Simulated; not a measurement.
# YbP2Ni2, BLYP: a self-consistent calculation at fixed positions

Program: an electronic-structure code (development build), plane waves with its own PAW datasets. The cell is strained, with displaced atoms. It was generated, and needn't be a real material.

## Input

Lengths are in Å, energies in eV and positions fractional. Keys for the starting density, mixing and convergence are left out.

```yaml
crystal:
  lattice:
    - [0.176179, 3.975103, 0.043452]
    - [4.009784, 0.176179, -0.009096]
    - [2.104045, 2.022789, -4.577386]
  atoms:
    - { symbol: Yb, position: [0.052281, 0.058389, 0.00443] }
    - { symbol: P, position: [0.355285, 0.395954, 0.270462] }
    - { symbol: P, position: [0.66534, 0.579431, 0.797003] }
    - { symbol: Ni, position: [0.778395, 0.243265, 0.484343] }
    - { symbol: Ni, position: [0.219023, 0.804123, 0.486265] }
kpoints:
  mp_grid: { grid: [5, 5, 4], shift: [0.5, 0.0, 0.0] }
magnetization:
  spin_polarized: false
scf:
  occupations: { method: methfessel_paxton, width: 0.0152 }
  lower_state_search: "off"
hamiltonian:
  pseudopotentials: { kind: paw }
  xc: blyp
basis:
  ecutwfc: 420
```

## Result

- Free energy: -27037.2114 eV per cell, -5407.4423 eV per atom (its zero depends on the PAW datasets)
- Energy extrapolated to zero smearing: -27037.2114 eV per cell
- Valence electrons: 70
- k-points at the start of the run: 51
- Spin: not polarised

Electrons near each atom are the smooth valence density's integral over a sphere (radii in Å: Yb 1.40, P 1.39, Ni 1.38). The spheres may overlap, only waves up to 11 Å⁻¹ are summed, and the values aren't ionic charges.

| Atom | Electrons |
|---|---|
| Yb 1 | 22.26 |
| P 2 | 5.27 |
| P 3 | 4.98 |
| Ni 4 | 18.06 |
| Ni 5 | 18.14 |

Long-wave Fourier components of the smooth valence density, as its integral over the cell times exp(-iG·r), in electrons:

| h k l | d, Å | Re | Im |
|---|---|---|---|
| 0 0 1 | 4.594 | -11.1 | -3.60 |
| 0 1 1 | 3.674 | 7.94 | -6.35 |
| 1 0 0 | 3.669 | 20.0 | -5.67 |
| 0 1 0 | 3.658 | 18.4 | -7.75 |
| 1 0 1 | 3.609 | 7.51 | -5.70 |
| 1 1 1 | 2.947 | -11.5 | -10.2 |
| 1 -1 0 | 2.698 | -5.92 | -3.56 |
| 1 1 0 | 2.495 | 35.7 | -12.8 |
| 1 1 2 | 2.467 | 35.3 | -8.85 |
| 1 0 -1 | 2.450 | 10.6 | -3.59 |
| 0 1 2 | 2.438 | 19.4 | -6.19 |
| 0 1 -1 | 2.424 | 9.89 | -3.38 |
| 1 0 2 | 2.397 | 17.8 | -4.80 |
| 1 -1 -1 | 2.347 | 35.1 | 2.30 |

This state isn't known to be the ground state.
